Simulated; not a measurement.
# Be2Fe4O8, LDA: a self-consistent calculation at fixed positions

Program: an electronic-structure code (development build), plane waves with its own PAW datasets. The cell is a known structure type with other elements put in, at an estimated volume. It was generated, and needn't be a real material.

## Input

Lengths are in Å, energies in eV and positions fractional. Keys for the starting density, mixing and convergence are left out.

```yaml
crystal:
  lattice:
    - [0.0, 4.06570727, 4.06570727]
    - [4.06570727, 0.0, 4.06570727]
    - [4.06570727, 4.06570727, 0.0]
  atoms:
    - { symbol: Be, position: [0.0, 0.0, 0.0] }
    - { symbol: Be, position: [0.25, 0.25, 0.25] }
    - { symbol: Fe, position: [0.625, 0.625, 0.625] }
    - { symbol: Fe, position: [0.125, 0.625, 0.625] }
    - { symbol: Fe, position: [0.625, 0.625, 0.125] }
    - { symbol: Fe, position: [0.625, 0.125, 0.625] }
    - { symbol: O, position: [0.38, 0.38, 0.38] }
    - { symbol: O, position: [0.39, 0.87, 0.87] }
    - { symbol: O, position: [0.38, 0.38, 0.86] }
    - { symbol: O, position: [0.87, 0.39, 0.87] }
    - { symbol: O, position: [0.86, 0.38, 0.38] }
    - { symbol: O, position: [0.87, 0.87, 0.87] }
    - { symbol: O, position: [0.38, 0.86, 0.38] }
    - { symbol: O, position: [0.87, 0.87, 0.39] }
kpoints:
  mp_grid: { grid: [4, 4, 4], shift: [0.0, 0.0, 0.0] }
magnetization:
  spin_polarized: false
scf:
  occupations: { method: gaussian, width: 0.283 }
  lower_state_search: "off"
hamiltonian:
  pseudopotentials: { kind: paw }
  xc: lda
basis:
  ecutwfc: 420
```

## Result

- Free energy: -22298.7291 eV per cell, -1592.7664 eV per atom (its zero depends on the PAW datasets)
- Energy extrapolated to zero smearing: -22298.3333 eV per cell
- Valence electrons: 116
- k-points at the start of the run: 8
- Spin: not polarised

Electrons near each atom are the smooth valence density's integral over a sphere (radii in Å: Be 1.31, Fe 1.40, O 0.95). The spheres may overlap, only waves up to 11 Å⁻¹ are summed, and the values aren't ionic charges.

| Atom | Electrons |
|---|---|
| Be 1 | 2.41 |
| Be 2 | 2.41 |
| Fe 3 | 16.35 |
| Fe 4 | 16.35 |
| Fe 5 | 16.35 |
| Fe 6 | 16.35 |
| O 7 | 5.63 |
| O 8 | 5.63 |
| O 9 | 5.63 |
| O 10 | 5.63 |
| O 11 | 5.63 |
| O 12 | 5.63 |
| O 13 | 5.63 |
| O 14 | 5.63 |

Long-wave Fourier components of the smooth valence density, as its integral over the cell times exp(-iG·r), in electrons:

| h k l | d, Å | Re | Im |
|---|---|---|---|
| 0 0 1 | 4.695 | -19.6 | 19.6 |
| 0 1 0 | 4.695 | -19.6 | 19.6 |
| 1 0 0 | 4.695 | -19.6 | 19.6 |
| 1 1 1 | 4.695 | -19.6 | -19.6 |
| 0 1 -1 | 2.875 | 0.85 | 0.00 |
| 1 0 -1 | 2.875 | 0.85 | 0.00 |
| 1 1 2 | 2.875 | 0.85 | 0.00 |
| 1 2 1 | 2.875 | 0.85 | 0.00 |
| 1 -1 0 | 2.875 | 0.85 | 0.00 |
| 2 1 1 | 2.875 | 0.85 | 0.00 |
| 0 1 2 | 2.452 | 14.0 | 14.0 |
| 0 2 1 | 2.452 | 14.0 | 14.0 |
| 1 0 2 | 2.452 | 14.0 | 14.0 |
| 1 1 -1 | 2.452 | 14.0 | -14.0 |

This state isn't known to be the ground state.
